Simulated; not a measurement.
# YN, PBE: a self-consistent calculation at fixed positions

Program: an electronic-structure code (development build), plane waves with its own PAW datasets. The cell is a known structure type with other elements put in, then strained and with its atoms displaced. It was generated, and needn't be a real material.

## Input

Lengths are in Å, energies in eV and positions fractional. Keys for the starting density, mixing and convergence are left out.

```yaml
crystal:
  lattice:
    - [0.04692, 2.366559, 2.464182]
    - [2.497214, -0.028588, 2.53969]
    - [2.517808, 2.462661, -0.049182]
  atoms:
    - { symbol: "Y", position: [0.525515, 0.498366, 0.482879] }
    - { symbol: "N", position: [0.978314, 0.021239, 0.990581] }
kpoints:
  mp_grid: { grid: [6, 6, 6], shift: [0.0, 0.0, 0.0] }
magnetization:
  spin_polarized: false
scf:
  occupations: { method: fermi_dirac, width: 0.0777 }
  lower_state_search: "off"
hamiltonian:
  pseudopotentials: { kind: paw }
  xc: pbe
basis:
  ecutwfc: 420
```

## Result

- Free energy: -4235.9973 eV per cell, -2117.9986 eV per atom (its zero depends on the PAW datasets)
- Energy extrapolated to zero smearing: -4235.9971 eV per cell
- Valence electrons: 16
- k-points at the start of the run: 112
- Spin: not polarised

Electrons near each atom are the smooth valence density's integral over a sphere (radii in Å: Y 1.40, N 1.02). The spheres may overlap, only waves up to 11 Å⁻¹ are summed, and the values aren't ionic charges.

| Atom | Electrons |
|---|---|
| Y 1 | 9.00 |
| N 2 | 4.80 |

Long-wave Fourier components of the smooth valence density, as its integral over the cell times exp(-iG·r), in electrons:

| h k l | d, Å | Re | Im |
|---|---|---|---|
| 0 0 1 | 2.927 | -1.65 | -0.35 |
| 0 1 0 | 2.892 | -1.68 | -0.51 |
| 1 1 1 | 2.849 | -1.62 | 0.42 |
| 1 0 0 | 2.777 | -1.53 | 1.23 |
| 1 1 0 | 2.524 | 7.19 | -0.62 |
| 0 1 1 | 2.483 | 7.03 | 0.26 |
| 1 0 1 | 2.426 | 6.75 | 0.36 |
| 0 1 -1 | 1.795 | 3.75 | -0.53 |
| 1 2 1 | 1.780 | 3.72 | -0.18 |
| 1 1 2 | 1.760 | 3.58 | 0.32 |
| 1 0 -1 | 1.760 | 3.54 | -0.44 |
| 1 -1 0 | 1.712 | 3.27 | 0.05 |
| 2 1 1 | 1.706 | 3.26 | -0.10 |
| 1 2 0 | 1.537 | -0.35 | 0.07 |

This state isn't known to be the ground state.
